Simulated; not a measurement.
# Re8C8, PBE: a self-consistent calculation at fixed positions

Program: an electronic-structure code (development build), plane waves with its own PAW datasets. The cell is a known structure type with other elements put in, then strained and with its atoms displaced. It was generated, and needn't be a real material.

## Input

Lengths are in Å, energies in eV and positions fractional. Keys for the starting density, mixing and convergence are left out.

```yaml
crystal:
  lattice:
    - [1.542245, 2.677051, -0.029608]
    - [-1.449541, 2.623529, -0.017491]
    - [-0.110173, -1.944757, 20.739427]
  atoms:
    - { symbol: Re, position: [0.132333, 0.09247, 0.373451] }
    - { symbol: C, position: [0.036966, 0.057301, 0.09054] }
    - { symbol: C, position: [0.229349, 0.34584, 0.845777] }
    - { symbol: Re, position: [0.025483, 0.966637, 0.997534] }
    - { symbol: C, position: [0.624077, 0.675764, 0.965177] }
    - { symbol: Re, position: [0.233718, 0.268936, 0.749428] }
    - { symbol: Re, position: [0.516693, 0.461019, 0.500018] }
    - { symbol: Re, position: [0.588871, 0.652967, 0.875305] }
    - { symbol: Re, position: [0.720834, 0.712485, 0.123753] }
    - { symbol: C, position: [0.524812, 0.519405, 0.590432] }
    - { symbol: C, position: [0.745092, 0.754253, 0.217004] }
    - { symbol: Re, position: [0.923718, 0.849563, 0.625115] }
    - { symbol: C, position: [0.46911, 0.439516, 0.341165] }
    - { symbol: C, position: [0.868614, 0.942111, 0.710477] }
    - { symbol: Re, position: [0.41832, 0.421855, 0.251137] }
    - { symbol: C, position: [0.184739, 0.11778, 0.467485] }
kpoints:
  mp_grid: { grid: [7, 7, 1], shift: [0.0, 0.5, 0.5] }
magnetization:
  spin_polarized: false
scf:
  occupations: { method: fermi_dirac }
  lower_state_search: "off"
hamiltonian:
  pseudopotentials: { kind: paw }
  xc: pbe
basis:
  ecutwfc: 420
```

## Result

- Free energy: -88931.8014 eV per cell, -5558.2376 eV per atom (its zero depends on the PAW datasets)
- Energy extrapolated to zero smearing: -88931.6299 eV per cell
- Valence electrons: 152
- k-points at the start of the run: 25
- Spin: not polarised

Electrons near each atom are the smooth valence density's integral over a sphere (radii in Å: Re 1.40, C 1.06). The spheres may overlap, only waves up to 11 Å⁻¹ are summed, and the values aren't ionic charges.

| Atom | Electrons |
|---|---|
| Re 1 | 14.93 |
| C 2 | 4.81 |
| C 3 | 4.83 |
| Re 4 | 14.94 |
| C 5 | 4.93 |
| Re 6 | 14.60 |
| Re 7 | 14.98 |
| Re 8 | 15.11 |
| Re 9 | 14.89 |
| C 10 | 4.85 |
| C 11 | 4.77 |
| Re 12 | 15.09 |
| C 13 | 4.95 |
| C 14 | 4.81 |
| Re 15 | 14.96 |
| C 16 | 4.79 |

Long-wave Fourier components of the smooth valence density, as its integral over the cell times exp(-iG·r), in electrons:

| h k l | d, Å | Re | Im |
|---|---|---|---|
| 0 0 1 | 20.721 | -0.03 | 0.15 |
| 0 0 2 | 10.360 | 0.34 | 0.43 |
| 0 0 3 | 6.907 | 1.28 | 1.44 |
| 0 0 4 | 5.180 | -0.52 | 0.27 |
| 0 0 5 | 4.144 | -2.27 | 0.41 |
| 0 0 6 | 3.454 | 0.35 | 0.39 |
| 0 0 7 | 2.960 | -0.22 | 1.07 |
| 1 1 -1 | 2.648 | -5.56 | -2.83 |
| 1 0 0 | 2.640 | -2.90 | -1.63 |
| 1 0 -1 | 2.638 | 2.68 | 3.53 |
| 1 1 0 | 2.635 | 7.90 | -4.23 |
| 1 1 -2 | 2.619 | 1.62 | -15.1 |
| 1 0 1 | 2.600 | 3.71 | 14.1 |
| 1 0 -2 | 2.595 | -11.2 | 15.8 |

This state isn't known to be the ground state.
